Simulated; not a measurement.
# Na12Al4, a composed functional: a self-consistent calculation at fixed positions

Program: an electronic-structure code (development build), plane waves with its own PAW datasets. The cell is a known structure type with other elements put in, then strained and with its atoms displaced. It was generated, and needn't be a real material.

## Input

Lengths are in Å, energies in eV and positions fractional. Keys for the starting density, mixing and convergence are left out.

```yaml
crystal:
  lattice:
    - [11.353922, 0.064409, 0.016078]
    - [0.027588, 4.890077, -0.006872]
    - [0.042569, -0.008621, 6.271453]
  atoms:
    - { symbol: Na, position: [0.661916, 0.257001, 0.492955] }
    - { symbol: Na, position: [0.346373, 0.773946, 0.504919] }
    - { symbol: Na, position: [0.177488, 0.263654, 0.029595] }
    - { symbol: Na, position: [0.812038, 0.750372, 0.942771] }
    - { symbol: Na, position: [0.432034, 0.244066, 0.776506] }
    - { symbol: Na, position: [0.55752, 0.751207, 0.221542] }
    - { symbol: Al, position: [0.150461, 0.225479, 0.493659] }
    - { symbol: Al, position: [0.842958, 0.711671, 0.49509] }
    - { symbol: Na, position: [0.935811, 0.245938, 0.220513] }
    - { symbol: Na, position: [0.058339, 0.734662, 0.78491] }
    - { symbol: Al, position: [0.691886, 0.259199, 0.951735] }
    - { symbol: Al, position: [0.312321, 0.723659, 0.06511] }
    - { symbol: Na, position: [0.412383, 0.253396, 0.27317] }
    - { symbol: Na, position: [0.60647, 0.771067, 0.733375] }
    - { symbol: Na, position: [0.929076, 0.255553, 0.736458] }
    - { symbol: Na, position: [0.074491, 0.737073, 0.26925] }
kpoints:
  mp_grid: { grid: [2, 4, 3], shift: [0.5, 0.0, 0.5] }
magnetization:
  spin_polarized: false
scf:
  occupations: { method: gaussian, width: 0.0338 }
  lower_state_search: "off"
hamiltonian:
  pseudopotentials: { kind: paw }
  xc: { exchange: r2scan, correlation: pbesol }
basis:
  ecutwfc: 500
```

## Result

- Free energy: -20048.2471 eV per cell, -1253.0154 eV per atom (its zero depends on the PAW datasets)
- Energy extrapolated to zero smearing: -20048.2442 eV per cell
- Valence electrons: 120
- k-points at the start of the run: 12
- Spin: not polarised

Electrons near each atom are the smooth valence density's integral over a sphere (radii in Å: Na 1.40, Al 1.40). The spheres may overlap, only waves up to 11 Å⁻¹ are summed, and the values aren't ionic charges.

| Atom | Electrons |
|---|---|
| Na 1 | 8.37 |
| Na 2 | 8.38 |
| Na 3 | 8.44 |
| Na 4 | 8.48 |
| Na 5 | 8.33 |
| Na 6 | 8.36 |
| Al 7 | 1.85 |
| Al 8 | 1.87 |
| Na 9 | 8.39 |
| Na 10 | 8.37 |
| Al 11 | 1.91 |
| Al 12 | 1.90 |
| Na 13 | 8.40 |
| Na 14 | 8.42 |
| Na 15 | 8.44 |
| Na 16 | 8.44 |

Long-wave Fourier components of the smooth valence density, as its integral over the cell times exp(-iG·r), in electrons:

| h k l | d, Å | Re | Im |
|---|---|---|---|
| 1 0 0 | 11.353 | 0.14 | 1.02 |
| 0 0 1 | 6.271 | 1.48 | 0.90 |
| 2 0 0 | 5.676 | 16.6 | -0.07 |
| 1 0 1 | 5.509 | 3.03 | 1.13 |
| 1 0 -1 | 5.471 | 20.9 | -1.50 |
| 0 1 0 | 4.890 | -0.64 | -0.21 |
| 1 1 0 | 4.510 | -5.85 | -0.34 |
| 1 -1 0 | 4.473 | -0.03 | 0.64 |
| 2 0 1 | 4.226 | -3.09 | -3.72 |
| 2 0 -1 | 4.191 | -1.22 | 1.40 |
| 0 1 -1 | 3.861 | 1.83 | -0.94 |
| 0 1 1 | 3.851 | -4.96 | 1.11 |
| 3 0 0 | 3.784 | 7.19 | -3.65 |
| 2 1 0 | 3.726 | 17.5 | 0.38 |

This state isn't known to be the ground state.
